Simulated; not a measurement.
# Au2LuSi2, HSE06: a self-consistent calculation at fixed positions

Program: an electronic-structure code (development build), plane waves with its own PAW datasets. The cell is a known structure type with other elements put in, at an estimated volume. It was generated, and needn't be a real material.

## Input

Lengths are in Å, energies in eV and positions fractional. Keys for the starting density, mixing and convergence are left out.

```yaml
crystal:
  lattice:
    - [0.0, 4.19161, 0.0]
    - [4.19161, 0.0, 0.0]
    - [2.095805, 2.095805, -5.165534]
  atoms:
    - { symbol: Au, position: [0.75, 0.25, 0.5] }
    - { symbol: Au, position: [0.25, 0.75, 0.5] }
    - { symbol: Lu, position: [0.0, 0.0, 0.0] }
    - { symbol: Si, position: [0.377, 0.377, 0.246] }
    - { symbol: Si, position: [0.623, 0.623, 0.754] }
kpoints:
  mp_grid: { grid: [3, 3, 2], shift: [0, 0, 0] }
magnetization:
  spin_polarized: false
scf:
  occupations: { method: fermi_dirac }
hamiltonian:
  pseudopotentials: { kind: paw }
  xc: hse06
basis:
  ecutwfc: 420
```

## Result

The hybrid ran on the mesh above. Its free energy and density were then corrected to a 5×5×4 mesh, by adding the change that a PBE run showed between the two meshes.

- Free energy: -42311.3504 eV per cell, -8462.2701 eV per atom (its zero depends on the PAW datasets)
- Valence electrons: 71
- k-points at the start of the run: 8
- Spin: not polarised

Electrons near each atom are the smooth valence density's integral over a sphere (radii in Å: Au 1.40, Lu 1.40, Si 1.40). The spheres may overlap, only waves up to 11 Å⁻¹ are summed, and the values aren't ionic charges.

| Atom | Electrons |
|---|---|
| Au 1 | 18.19 |
| Au 2 | 18.19 |
| Lu 3 | 22.68 |
| Si 4 | 3.66 |
| Si 5 | 3.66 |

Long-wave Fourier components of the smooth valence density, as its integral over the cell times exp(-iG·r), in electrons:

| h k l | d, Å | Re | Im |
|---|---|---|---|
| 0 0 1 | 5.165 | -10.3 | 0.00 |
| 0 1 0 | 3.884 | 16.7 | 0.00 |
| 0 1 1 | 3.884 | 16.7 | 0.00 |
| 1 0 0 | 3.884 | 16.7 | 0.00 |
| 1 0 1 | 3.884 | 16.7 | 0.00 |
| 1 1 1 | 2.964 | -4.25 | 0.00 |
| 1 -1 0 | 2.964 | -4.25 | 0.00 |
| 0 1 2 | 2.661 | 16.8 | 0.00 |
| 0 1 -1 | 2.661 | 16.8 | 0.00 |
| 1 0 2 | 2.661 | 16.8 | 0.00 |
| 1 0 -1 | 2.661 | 16.8 | 0.00 |
| 0 0 2 | 2.583 | 34.4 | 0.00 |
| 1 1 0 | 2.571 | 35.6 | 0.00 |
| 1 1 2 | 2.571 | 35.6 | 0.00 |

This state isn't known to be the ground state.
